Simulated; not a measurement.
# NiSnEu, r2SCAN: a self-consistent calculation at fixed positions

Program: an electronic-structure code (development build), plane waves with its own PAW datasets. The cell is a known structure type with other elements put in, at an estimated volume. It was generated, and needn't be a real material.

## Input

Lengths are in Å, energies in eV and positions fractional. Keys for the starting density, mixing and convergence are left out.

```yaml
crystal:
  lattice:
    - [0.0, 3.307008, 3.307008]
    - [3.307008, 0.0, 3.307008]
    - [3.307008, 3.307008, 0.0]
  atoms:
    - { symbol: Ni, position: [0.5, 0.5, 0.5] }
    - { symbol: Sn, position: [0.25, 0.25, 0.25] }
    - { symbol: Eu, position: [0.0, 0.0, 0.0] }
kpoints:
  mp_grid: { grid: [5, 5, 5], shift: [0.0, 0.0, 0.0] }
magnetization:
  spin_polarized: false
scf:
  occupations: { method: fermi_dirac }
  lower_state_search: standard
hamiltonian:
  pseudopotentials: { kind: paw }
  xc: r2scan
basis:
  ecutwfc: 500
```

## Result

- Free energy: -20656.6058 eV per cell, -6885.5353 eV per atom (its zero depends on the PAW datasets)
- Energy extrapolated to zero smearing: -20656.5179 eV per cell
- Valence electrons: 49
- k-points at the start of the run: 63 (the crystal's symmetry wasn't imposed)
- Spin: not polarised

Electrons near each atom are the smooth valence density's integral over a sphere (radii in Å: Ni 1.38, Sn 1.40, Eu 1.40). The spheres may overlap, only waves up to 11 Å⁻¹ are summed, and the values aren't ionic charges.

| Atom | Electrons |
|---|---|
| Ni 1 | 17.30 |
| Sn 2 | 12.52 |
| Eu 3 | 14.76 |

Long-wave Fourier components of the smooth valence density, as the integral over the cell of the density times exp(-iG·r), in electrons:

| h k l | d, Å | Re | Im |
|---|---|---|---|
| 0 0 1 | 3.819 | -3.56 | -9.80 |
| 0 1 0 | 3.819 | -3.54 | -9.79 |
| 1 0 0 | 3.819 | -3.56 | -9.80 |
| 1 1 1 | 3.819 | -3.56 | 9.80 |
| 0 1 1 | 3.307 | 15.7 | 0.01 |
| 1 0 1 | 3.307 | 15.7 | -0.01 |
| 1 1 0 | 3.307 | 15.7 | 0.01 |
| 1 2 1 | 2.338 | 25.4 | 0.00 |
| 2 1 1 | 2.338 | 25.4 | 0.00 |
| 0 1 -1 | 2.338 | 25.4 | 0.00 |
| 1 0 -1 | 2.338 | 25.4 | 0.00 |
| 1 1 2 | 2.338 | 25.4 | 0.00 |
| 1 -1 0 | 2.338 | 25.4 | 0.00 |
| 0 1 2 | 1.994 | -4.57 | 5.11 |

This state isn't known to be the ground state. Spin polarisation was switched off, and a magnetic state may lie much lower.
